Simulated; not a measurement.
# SrHg2As2, r2SCAN: a self-consistent calculation at fixed positions

Program: an electronic-structure code (development build), plane waves with its own PAW datasets. The cell is a known structure type with other elements put in, then strained and with its atoms displaced. It was generated, and needn't be a real material.

## Input

Lengths are in Å, energies in eV and positions fractional. Keys for the starting density, mixing and convergence are left out.

```yaml
crystal:
  lattice:
    - [-0.018828, 4.759066, 0.041929]
    - [4.697377, -0.018828, -0.010124]
    - [2.351226, 2.320619, -5.529071]
  atoms:
    - { symbol: Sr, position: [0.013929, 0.987651, 0.998573] }
    - { symbol: Hg, position: [0.734566, 0.248545, 0.523183] }
    - { symbol: Hg, position: [0.226875, 0.754462, 0.504426] }
    - { symbol: As, position: [0.413901, 0.394577, 0.217749] }
    - { symbol: As, position: [0.606746, 0.59811, 0.773769] }
kpoints:
  mp_grid: { grid: [4, 4, 3], shift: [0.5, 0.5, 0.5] }
magnetization:
  spin_polarized: false
scf:
  occupations: { method: fermi_dirac, width: 0.0179 }
  lower_state_search: "off"
hamiltonian:
  pseudopotentials: { kind: paw }
  xc: r2scan
basis:
  ecutwfc: 500
```

## Result

- Free energy: -40941.3393 eV per cell, -8188.2679 eV per atom (its zero depends on the PAW datasets)
- Energy extrapolated to zero smearing: -40941.3379 eV per cell
- Valence electrons: 80
- k-points at the start of the run: 24
- Spin: not polarised

Electrons near each atom are the smooth valence density's integral over a sphere (radii in Å: Sr 1.40, Hg 1.40, As 1.40). The spheres may overlap, only waves up to 11 Å⁻¹ are summed, and the values aren't ionic charges.

| Atom | Electrons |
|---|---|
| Sr 1 | 7.95 |
| Hg 2 | 18.67 |
| Hg 3 | 18.65 |
| As 4 | 14.05 |
| As 5 | 14.12 |

Long-wave Fourier components of the smooth valence density, as its integral over the cell times exp(-iG·r), in electrons:

| h k l | d, Å | Re | Im |
|---|---|---|---|
| 0 0 1 | 5.544 | -22.2 | 3.15 |
| 1 0 0 | 4.401 | -12.9 | 0.80 |
| 1 0 1 | 4.345 | -13.4 | 0.08 |
| 0 1 1 | 4.332 | -10.1 | -0.43 |
| 0 1 0 | 4.319 | -12.6 | 0.04 |
| 1 -1 0 | 3.356 | -0.49 | -6.29 |
| 1 1 1 | 3.330 | -0.79 | -1.00 |
| 1 0 -1 | 2.944 | 13.5 | -1.01 |
| 0 1 2 | 2.911 | 12.8 | 1.69 |
| 0 1 -1 | 2.899 | 11.3 | 0.11 |
| 1 0 2 | 2.894 | 19.1 | -0.60 |
| 1 -1 -1 | 2.891 | 32.1 | 4.00 |
| 1 1 0 | 2.866 | 34.5 | 2.38 |
| 1 -1 1 | 2.852 | 30.8 | 0.20 |

This state isn't known to be the ground state.
